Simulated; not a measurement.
# CoO3Ba, HSE06: a self-consistent calculation at fixed positions

Program: an electronic-structure code (development build), plane waves with its own PAW datasets. The cell is a known structure type with other elements put in, at an estimated volume. It was generated, and needn't be a real material.

## Input

Lengths are in Å, energies in eV and positions fractional. Keys for the starting density, mixing and convergence are left out.

```yaml
crystal:
  lattice:
    - [3.99639985, 0.0, 0.0]
    - [0.0, 3.99639985, 0.0]
    - [0.0, 0.0, 3.99639985]
  atoms:
    - { symbol: Co, position: [0.5, 0.5, 0.5], spin: 3.0 }
    - { symbol: O, position: [0.5, 0.5, 0.0], spin: 0.0 }
    - { symbol: O, position: [0.0, 0.5, 0.5], spin: 0.0 }
    - { symbol: O, position: [0.5, 0.0, 0.5], spin: 0.0 }
    - { symbol: Ba, position: [0.0, 0.0, 0.0], spin: 0.0 }
kpoints:
  mp_grid: { grid: [5, 5, 5], shift: [0, 0, 0] }
magnetization:
  spin_polarized: true
scf:
  occupations: { method: fermi_dirac, width: 0.0155 }
hamiltonian:
  pseudopotentials: { kind: paw }
  xc: hse06
basis:
  ecutwfc: 420
```

## Result

- Free energy: -12780.4643 eV per cell, -2556.0929 eV per atom (its zero depends on the PAW datasets)
- Energy extrapolated to zero smearing: -12780.4640 eV per cell
- Valence electrons: 45
- k-points at the start of the run: 10
- Spin: collinear
- Total spin moment of the cell: about 3.0 μB

Electrons near each atom are the smooth valence density's integral over a sphere (radii in Å: Co 1.39, O 0.95, Ba 1.40). The spheres may overlap, only waves up to 11 Å⁻¹ are summed, and the values aren't ionic charges. The spin moments are the program's own, from other spheres that don't overlap.

| Atom | Electrons | Spin moment, μB |
|---|---|---|
| Co 1 | 16.72 | 2.79 |
| O 2 | 5.65 | 0.20 |
| O 3 | 5.63 | -0.07 |
| O 4 | 5.63 | -0.07 |
| Ba 5 | 7.41 | 0.01 |

Long-wave Fourier components of the smooth valence density, as the integral over the cell of the density times exp(-iG·r), in electrons:

| h k l | d, Å | Re | Im |
|---|---|---|---|
| 0 0 1 | 3.996 | -13.7 | 0.00 |
| 0 1 0 | 3.996 | -13.6 | 0.00 |
| 1 0 0 | 3.996 | -13.6 | 0.00 |
| 0 1 1 | 2.826 | 10.6 | 0.00 |
| 0 1 -1 | 2.826 | 10.6 | 0.00 |
| 1 0 1 | 2.826 | 10.6 | 0.00 |
| 1 0 -1 | 2.826 | 10.6 | 0.00 |
| 1 1 0 | 2.826 | 10.6 | 0.00 |
| 1 -1 0 | 2.826 | 10.6 | 0.00 |
| 1 1 1 | 2.307 | 2.05 | 0.00 |
| 1 1 -1 | 2.307 | 2.05 | 0.00 |
| 1 -1 1 | 2.307 | 2.05 | 0.00 |
| 1 -1 -1 | 2.307 | 2.05 | 0.00 |
| 0 0 2 | 1.998 | 19.5 | 0.00 |

This state isn't known to be the ground state. A hybrid can settle in a wrong state on a partly filled d or f shell, so these values are doubtful.
